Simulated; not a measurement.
# Sr2Pd4, r2SCAN: a self-consistent calculation at fixed positions

Program: an electronic-structure code (development build), plane waves with its own PAW datasets. The cell matches entry 1523821 of the Crystallography Open Database, at 1.014 times its volume per atom.

## Input

Lengths are in Å, energies in eV and positions fractional. Keys for the starting density, mixing and convergence are left out.

```yaml
crystal:
  lattice:
    - [0.0, 3.91797, 3.91797]
    - [3.91797, 0.0, 3.91797]
    - [3.91797, 3.91797, 0.0]
  atoms:
    - { symbol: Sr, position: [0.0, 0.0, 0.0] }
    - { symbol: Sr, position: [0.25, 0.25, 0.25] }
    - { symbol: Pd, position: [0.625, 0.625, 0.625] }
    - { symbol: Pd, position: [0.125, 0.625, 0.625] }
    - { symbol: Pd, position: [0.625, 0.625, 0.125] }
    - { symbol: Pd, position: [0.625, 0.125, 0.625] }
kpoints:
  mp_grid: { grid: [4, 4, 4], shift: [0.0, 0.0, 0.0] }
magnetization:
  spin_polarized: false
scf:
  occupations: { method: fermi_dirac }
  lower_state_search: "off"
hamiltonian:
  pseudopotentials: { kind: paw }
  xc: r2scan
basis:
  ecutwfc: 500
```

## Result

- Free energy: -35057.2253 eV per cell, -5842.8709 eV per atom (its zero depends on the PAW datasets)
- Energy extrapolated to zero smearing: -35057.1840 eV per cell
- Valence electrons: 92
- k-points at the start of the run: 8
- Spin: not polarised

Electrons near each atom are the smooth valence density's integral over a sphere (radii in Å: Sr 1.40, Pd 1.40). The spheres may overlap, only waves up to 11 Å⁻¹ are summed, and the values aren't ionic charges.

| Atom | Electrons |
|---|---|
| Sr 1 | 8.11 |
| Sr 2 | 8.11 |
| Pd 3 | 17.36 |
| Pd 4 | 17.36 |
| Pd 5 | 17.36 |
| Pd 6 | 17.36 |

Long-wave Fourier components of the smooth valence density, as its integral over the cell times exp(-iG·r), in electrons:

| h k l | d, Å | Re | Im |
|---|---|---|---|
| 1 1 1 | 4.524 | -14.2 | -14.2 |
| 0 0 1 | 4.524 | -14.2 | 14.2 |
| 0 1 0 | 4.524 | -14.2 | 14.2 |
| 1 0 0 | 4.524 | -14.2 | 14.2 |
| 1 2 1 | 2.770 | 8.25 | 0.00 |
| 2 1 1 | 2.770 | 8.25 | 0.00 |
| 0 1 -1 | 2.770 | 8.25 | 0.00 |
| 1 0 -1 | 2.770 | 8.25 | 0.00 |
| 1 1 2 | 2.770 | 8.25 | 0.00 |
| 1 -1 0 | 2.770 | 8.25 | 0.00 |
| 0 2 1 | 2.363 | 16.4 | 16.4 |
| 1 2 2 | 2.363 | 16.4 | -16.4 |
| 1 -1 1 | 2.363 | 16.4 | -16.4 |
| 1 -1 -1 | 2.363 | 16.4 | 16.4 |

This state isn't known to be the ground state.
